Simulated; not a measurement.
# TiInAu2, r2SCAN: a self-consistent calculation at fixed positions

Program: an electronic-structure code (development build), plane waves with its own PAW datasets. The cell is strained, with displaced atoms. It was generated, and needn't be a real material.

## Input

Lengths are in Å, energies in eV and positions fractional. Keys for the starting density, mixing and convergence are left out.

```yaml
crystal:
  lattice:
    - [-0.002514, 3.310013, 3.292382]
    - [3.312911, -0.003987, 3.293855]
    - [3.311179, 3.309754, -0.002254]
  atoms:
    - { symbol: Ti, position: [0.456047, 0.512258, 0.521276] }
    - { symbol: In, position: [0.01608, 0.057725, 0.96584] }
    - { symbol: Au, position: [0.190963, 0.281769, 0.250295] }
    - { symbol: Au, position: [0.702518, 0.803514, 0.735713] }
kpoints:
  mp_grid: { grid: [5, 5, 5], shift: [0.0, 0.5, 0.5] }
magnetization:
  spin_polarized: false
scf:
  occupations: { method: fermi_dirac }
  lower_state_search: "off"
hamiltonian:
  pseudopotentials: { kind: paw }
  xc: r2scan
basis:
  ecutwfc: 500
```

## Result

- Free energy: -34444.2239 eV per cell, -8611.0560 eV per atom (its zero depends on the PAW datasets)
- Energy extrapolated to zero smearing: -34444.1886 eV per cell
- Valence electrons: 63
- k-points at the start of the run: 63
- Spin: not polarised

Electrons near each atom are the smooth valence density's integral over a sphere (radii in Å: Ti 1.40, In 1.40, Au 1.40). The spheres may overlap, only waves up to 11 Å⁻¹ are summed, and the values aren't ionic charges.

| Atom | Electrons |
|---|---|
| Ti 1 | 10.70 |
| In 2 | 11.64 |
| Au 3 | 18.02 |
| Au 4 | 18.01 |

Long-wave Fourier components of the smooth valence density, as its integral over the cell times exp(-iG·r), in electrons:

| h k l | d, Å | Re | Im |
|---|---|---|---|
| 0 1 0 | 3.821 | 1.79 | -3.09 |
| 1 0 0 | 3.818 | 1.75 | -2.92 |
| 0 0 1 | 3.818 | -0.89 | 3.04 |
| 1 1 1 | 3.815 | -1.38 | -2.98 |
| 0 1 1 | 3.313 | -9.10 | 2.82 |
| 1 0 1 | 3.312 | -7.80 | -7.42 |
| 1 1 0 | 3.294 | -10.3 | -3.78 |
| 1 -1 0 | 2.344 | 25.7 | 13.6 |
| 1 1 2 | 2.341 | 29.2 | 2.16 |
| 0 1 -1 | 2.337 | 27.4 | -8.27 |
| 1 0 -1 | 2.336 | 27.7 | 5.57 |
| 1 2 1 | 2.336 | 27.9 | -6.16 |
| 2 1 1 | 2.334 | 26.8 | 7.56 |
| 0 2 1 | 1.998 | -1.60 | -0.36 |

This state isn't known to be the ground state.
